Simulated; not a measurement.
# Eu3Pt7B2, PBE: a self-consistent calculation at fixed positions

Program: an electronic-structure code (development build), plane waves with its own PAW datasets. The cell is strained, with displaced atoms. It was generated, and needn't be a real material.

## Input

Lengths are in Å, energies in eV and positions fractional. Keys for the starting density, mixing and convergence are left out.

```yaml
crystal:
  lattice:
    - [5.475128, 0.021178, -0.00155]
    - [-2.719223, 4.85997, -0.04578]
    - [-2.733583, 1.538973, 7.577153]
  atoms:
    - { symbol: Eu, position: [0.147737, 0.855847, 0.426055] }
    - { symbol: Eu, position: [0.827046, 0.128389, 0.580884] }
    - { symbol: Eu, position: [0.998639, 0.002141, 0.000794] }
    - { symbol: Pt, position: [0.54834, 0.460692, 0.189512] }
    - { symbol: Pt, position: [0.574069, 0.957844, 0.222575] }
    - { symbol: Pt, position: [0.060691, 0.441482, 0.180097] }
    - { symbol: Pt, position: [0.446465, 0.551347, 0.789633] }
    - { symbol: Pt, position: [0.975925, 0.580514, 0.816406] }
    - { symbol: Pt, position: [0.402155, 0.036781, 0.795294] }
    - { symbol: Pt, position: [0.451791, 0.475774, 0.541412] }
    - { symbol: B, position: [0.312652, 0.639966, 0.000405] }
    - { symbol: B, position: [0.66926, 0.317159, 0.036886] }
kpoints:
  mp_grid: { grid: [4, 4, 3], shift: [0.0, 0.5, 0.5] }
magnetization:
  spin_polarized: false
scf:
  occupations: { method: fermi_dirac, width: 0.0597 }
  lower_state_search: "off"
hamiltonian:
  pseudopotentials: { kind: paw }
  xc: pbe
basis:
  ecutwfc: 420
```

## Result

- Free energy: -114258.5494 eV per cell, -9521.5458 eV per atom (its zero depends on the PAW datasets)
- Energy extrapolated to zero smearing: -114258.0706 eV per cell
- Valence electrons: 183
- k-points at the start of the run: 24
- Spin: not polarised

Electrons near each atom are the smooth valence density's integral over a sphere (radii in Å: Eu 1.40, Pt 1.40, B 1.15). The spheres may overlap, only waves up to 11 Å⁻¹ are summed, and the values aren't ionic charges.

| Atom | Electrons |
|---|---|
| Eu 1 | 14.79 |
| Eu 2 | 14.81 |
| Eu 3 | 14.84 |
| Pt 4 | 17.32 |
| Pt 5 | 17.16 |
| Pt 6 | 17.42 |
| Pt 7 | 17.44 |
| Pt 8 | 17.38 |
| Pt 9 | 17.21 |
| Pt 10 | 17.30 |
| B 11 | 3.62 |
| B 12 | 3.32 |

Long-wave Fourier components of the smooth valence density, as its integral over the cell times exp(-iG·r), in electrons:

| h k l | d, Å | Re | Im |
|---|---|---|---|
| 0 0 1 | 7.591 | 8.91 | 4.55 |
| 0 1 0 | 4.781 | -12.4 | 1.53 |
| 1 0 0 | 4.676 | -13.3 | -8.75 |
| 1 -1 -1 | 4.648 | -11.5 | -6.12 |
| 0 1 1 | 4.447 | -6.05 | -1.67 |
| 1 0 -1 | 4.429 | 2.26 | 3.11 |
| 1 -1 0 | 4.404 | -1.10 | 3.46 |
| 0 0 2 | 3.795 | -21.7 | -8.50 |
| 0 1 -1 | 3.736 | -0.48 | 3.18 |
| 1 0 1 | 3.647 | 15.4 | -0.66 |
| 1 -1 -2 | 3.634 | -1.30 | 8.49 |
| 1 0 -2 | 3.317 | 8.34 | -7.89 |
| 1 -1 1 | 3.305 | 4.93 | 0.77 |
| 0 1 2 | 3.295 | -5.33 | 6.95 |

This state isn't known to be the ground state.
